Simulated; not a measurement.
# YReNi, a composed functional: a self-consistent calculation at fixed positions

Program: an electronic-structure code (development build), plane waves with its own PAW datasets. The cell is a known structure type with other elements put in, then strained and with its atoms displaced. It was generated, and needn't be a real material.

## Input

Lengths are in Å, energies in eV and positions fractional. Keys for the starting density, mixing and convergence are left out.

```yaml
crystal:
  lattice:
    - [-0.013056, 2.925182, 2.890116]
    - [2.932032, 0.030737, 2.846323]
    - [3.026475, 2.975833, -0.063707]
  atoms:
    - { symbol: "Y", position: [0.51729, 0.469616, 0.500488] }
    - { symbol: Re, position: [0.977438, 0.046248, 0.98091] }
    - { symbol: Ni, position: [0.337203, 0.23282, 0.21881] }
kpoints:
  mp_grid: { grid: [5, 5, 5], shift: [0.5, 0.5, 0.0] }
magnetization:
  spin_polarized: false
scf:
  occupations: { method: fermi_dirac }
  lower_state_search: "off"
hamiltonian:
  pseudopotentials: { kind: paw }
  xc: { exchange: rpbe, correlation: lyp }
basis:
  ecutwfc: 420
```

## Result

- Free energy: -20564.3430 eV per cell, -6854.7810 eV per atom (its zero depends on the PAW datasets)
- Energy extrapolated to zero smearing: -20564.2773 eV per cell
- Valence electrons: 44
- k-points at the start of the run: 63
- Spin: not polarised

Electrons near each atom are the smooth valence density's integral over a sphere (radii in Å: Y 1.40, Re 1.40, Ni 1.38). The spheres may overlap, only waves up to 11 Å⁻¹ are summed, and the values aren't ionic charges.

| Atom | Electrons |
|---|---|
| Y 1 | 9.44 |
| Re 2 | 13.87 |
| Ni 3 | 18.48 |

Long-wave Fourier components of the smooth valence density, as its integral over the cell times exp(-iG·r), in electrons:

| h k l | d, Å | Re | Im |
|---|---|---|---|
| 0 0 1 | 3.474 | 6.05 | -13.1 |
| 1 0 0 | 3.396 | -4.32 | -10.3 |
| 1 1 1 | 3.375 | 6.72 | 13.2 |
| 0 1 0 | 3.330 | 4.44 | -18.0 |
| 0 1 1 | 2.983 | 0.33 | -4.52 |
| 1 0 1 | 2.934 | 0.28 | 6.22 |
| 1 1 0 | 2.899 | 0.85 | 4.97 |
| 1 1 2 | 2.121 | 19.1 | 0.17 |
| 1 0 -1 | 2.118 | 16.3 | -7.65 |
| 0 1 -1 | 2.068 | 18.1 | -2.29 |
| 1 -1 0 | 2.064 | 15.8 | -5.41 |
| 2 1 1 | 2.056 | 15.2 | -7.17 |
| 1 2 1 | 2.042 | 17.9 | -2.15 |
| 0 1 2 | 1.825 | -3.14 | 7.77 |

This state isn't known to be the ground state.
